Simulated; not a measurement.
# ScCo3B2, PBE: a self-consistent calculation at fixed positions

Program: an electronic-structure code (development build), plane waves with its own PAW datasets. The cell is strained, with displaced atoms. It was generated, and needn't be a real material.

## Input

Lengths are in Å, energies in eV and positions fractional. Keys for the starting density, mixing and convergence are left out.

```yaml
crystal:
  lattice:
    - [4.722102, -0.027075, -0.088741]
    - [-2.384499, 4.159604, 0.021991]
    - [-0.054036, -0.015736, 2.84713]
  atoms:
    - { symbol: Sc, position: [0.994068, 0.995064, 0.003476] }
    - { symbol: Co, position: [0.504944, 0.005886, 0.501796] }
    - { symbol: Co, position: [0.506125, 0.504677, 0.489583] }
    - { symbol: Co, position: [0.992675, 0.499017, 0.512425] }
    - { symbol: B, position: [0.331221, 0.667076, 0.002434] }
    - { symbol: B, position: [0.66755, 0.336756, 0.004509] }
kpoints:
  mp_grid: { grid: [5, 4, 6], shift: [0.0, 0.5, 0.5] }
magnetization:
  spin_polarized: false
scf:
  occupations: { method: fermi_dirac, width: 0.0706 }
  lower_state_search: "off"
hamiltonian:
  pseudopotentials: { kind: paw }
  xc: pbe
basis:
  ecutwfc: 420
```

## Result

- Free energy: -17828.8174 eV per cell, -2971.4696 eV per atom (its zero depends on the PAW datasets)
- Energy extrapolated to zero smearing: -17828.7925 eV per cell
- Valence electrons: 68
- k-points at the start of the run: 60
- Spin: not polarised

Electrons near each atom are the smooth valence density's integral over a sphere (radii in Å: Sc 1.40, Co 1.39, B 1.15). The spheres may overlap, only waves up to 11 Å⁻¹ are summed, and the values aren't ionic charges.

| Atom | Electrons |
|---|---|
| Sc 1 | 9.91 |
| Co 2 | 17.87 |
| Co 3 | 17.90 |
| Co 4 | 17.96 |
| B 5 | 3.44 |
| B 6 | 3.55 |

Long-wave Fourier components of the smooth valence density, as its integral over the cell times exp(-iG·r), in electrons:

| h k l | d, Å | Re | Im |
|---|---|---|---|
| 0 1 0 | 4.146 | -8.45 | 0.07 |
| 1 -1 0 | 4.122 | -8.39 | -0.78 |
| 1 0 0 | 4.081 | -8.35 | 1.96 |
| 0 0 1 | 2.845 | -28.2 | 0.10 |
| 1 -2 0 | 2.397 | -4.21 | -0.41 |
| 1 0 -1 | 2.377 | 15.1 | -2.46 |
| 1 1 0 | 2.373 | -4.24 | -0.24 |
| 1 -1 -1 | 2.372 | 15.1 | 2.41 |
| 2 -1 0 | 2.360 | -4.20 | -0.44 |
| 0 1 -1 | 2.358 | 14.9 | 0.41 |
| 0 1 1 | 2.334 | 14.9 | 0.21 |
| 1 -1 1 | 2.312 | 14.8 | -1.16 |
| 1 0 1 | 2.293 | 14.7 | 0.28 |
| 0 2 0 | 2.073 | 33.0 | -0.90 |

This state isn't known to be the ground state.
